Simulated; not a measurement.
# NiF2, a composed functional: a self-consistent calculation at fixed positions

Program: an electronic-structure code (development build), plane waves with its own PAW datasets. The system is an isolated atom, molecule or cluster in a periodic box.

## Input

Lengths are in Å, energies in eV and positions fractional. Keys for the starting density, mixing and convergence are left out.

```yaml
crystal:
  lattice:
    - [10.224334, 0.0, 0.0]
    - [0.0, 10.996496, 0.0]
    - [0.0, 0.0, 10.668794]
  atoms:
    - { symbol: Ni, position: [0.502105436, 0.496825276, 0.496392369] }
    - { symbol: F, position: [0.427700498, 0.602332185, 0.590117457] }
    - { symbol: F, position: [0.572299502, 0.397667815, 0.409882543] }
kpoints:
  mp_grid: { grid: [1, 1, 1], shift: [0.0, 0.0, 0.0] }
magnetization:
  spin_polarized: false
scf:
  occupations: { method: gaussian, width: 0.1486 }
  lower_state_search: "off"
hamiltonian:
  pseudopotentials: { kind: paw }
  xc:
    exchange: { pbe: { weight: 1.0, kappa: 1.137, mu: 0.1666 } }
    correlation: pbe
basis:
  ecutwfc: 420
```

## Result

- Free energy: -7424.6189 eV per cell, -2474.8730 eV per atom (its zero depends on the PAW datasets)
- Energy extrapolated to zero smearing: -7424.5147 eV per cell
- Valence electrons: 32
- k-points at the start of the run: 1
- Spin: not polarised

Electrons near each atom are the smooth valence density's integral over a sphere (radii in Å: Ni 1.38, F 0.96). The spheres may overlap, only waves up to 11 Å⁻¹ are summed, and the values aren't ionic charges.

| Atom | Electrons |
|---|---|
| Ni 1 | 18.75 |
| F 2 | 6.66 |
| F 3 | 6.76 |

Long-wave Fourier components of the smooth valence density, as its integral over the cell times exp(-iG·r), in electrons:

| h k l | d, Å | Re | Im |
|---|---|---|---|
| 0 1 0 | 10.996 | -28.4 | -0.32 |
| 0 0 1 | 10.669 | -29.0 | -0.37 |
| 1 0 0 | 10.224 | -29.7 | 0.21 |
| 0 1 1 | 7.657 | 21.6 | 0.68 |
| 0 1 -1 | 7.657 | 30.5 | -0.05 |
| 1 1 0 | 7.488 | 30.2 | 0.11 |
| 1 -1 0 | 7.488 | 22.9 | -0.53 |
| 1 0 1 | 7.382 | 30.3 | 0.15 |
| 1 0 -1 | 7.382 | 23.8 | -0.57 |
| 1 1 1 | 6.129 | -26.1 | -0.46 |
| 1 1 -1 | 6.129 | -28.8 | 0.25 |
| 1 -1 1 | 6.129 | -27.9 | 0.16 |
| 1 -1 -1 | 6.129 | -15.0 | 0.88 |
| 0 2 0 | 5.498 | 19.7 | 0.61 |

This state isn't known to be the ground state.
